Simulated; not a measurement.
# MgAlF5, r2SCAN: a self-consistent calculation at fixed positions

Program: an electronic-structure code (development build), plane waves with its own PAW datasets. The cell matches entry 9017774 of the Crystallography Open Database, at 1.011 times its volume per atom.

## Input

Lengths are in Å, energies in eV and positions fractional. Keys for the starting density, mixing and convergence are left out.

```yaml
crystal:
  lattice:
    - [0.0, 0.0, 3.555979]
    - [3.647313, -3.072715, 1.77799]
    - [3.647313, 3.072715, -1.77799]
  atoms:
    - { symbol: Mg, position: [0.0, 0.0, 0.0] }
    - { symbol: Al, position: [0.0, 0.5, 0.5] }
    - { symbol: F, position: [0.0, 0.74, 0.74] }
    - { symbol: F, position: [0.0, 0.26, 0.26] }
    - { symbol: F, position: [0.5, 0.5, 0.5] }
    - { symbol: F, position: [0.71, 0.79, 0.21] }
    - { symbol: F, position: [0.29, 0.21, 0.79] }
kpoints:
  mp_grid: { grid: [6, 4, 4], shift: [0.0, 0.0, 0.0] }
magnetization:
  spin_polarized: false
scf:
  occupations: { method: fermi_dirac, width: 0.0109 }
  lower_state_search: "off"
hamiltonian:
  pseudopotentials: { kind: paw }
  xc: r2scan
basis:
  ecutwfc: 500
```

## Result

- Free energy: -6527.6883 eV per cell, -932.5269 eV per atom (its zero depends on the PAW datasets)
- Energy extrapolated to zero smearing: -6527.6883 eV per cell
- Valence electrons: 48
- k-points at the start of the run: 34
- Spin: not polarised

Electrons near each atom are the smooth valence density's integral over a sphere (radii in Å: Mg 1.40, Al 1.40, F 0.96). The spheres may overlap, only waves up to 11 Å⁻¹ are summed, and the values aren't ionic charges.

| Atom | Electrons |
|---|---|
| Mg 1 | 9.43 |
| Al 2 | 5.31 |
| F 3 | 6.84 |
| F 4 | 6.84 |
| F 5 | 6.88 |
| F 6 | 6.82 |
| F 7 | 6.82 |

Long-wave Fourier components of the smooth valence density, as its integral over the cell times exp(-iG·r), in electrons:

| h k l | d, Å | Re | Im |
|---|---|---|---|
| 0 0 1 | 4.700 | 2.89 | 0.00 |
| 0 1 0 | 4.700 | 2.89 | 0.00 |
| 0 1 1 | 3.647 | 14.2 | 0.00 |
| 1 0 -1 | 3.196 | 0.24 | 0.00 |
| 1 1 0 | 3.196 | 0.24 | 0.00 |
| 1 0 0 | 3.078 | 10.4 | 0.00 |
| 1 1 -1 | 3.078 | 10.4 | 0.00 |
| 0 1 -1 | 3.073 | 14.6 | 0.00 |
| 1 0 -2 | 2.352 | -10.0 | 0.00 |
| 1 2 0 | 2.352 | -10.0 | 0.00 |
| 1 1 1 | 2.352 | -10.0 | 0.00 |
| 1 -1 -1 | 2.352 | -10.0 | 0.00 |
| 0 0 2 | 2.350 | -6.49 | 0.00 |
| 0 2 0 | 2.350 | -6.49 | 0.00 |

This state isn't known to be the ground state.
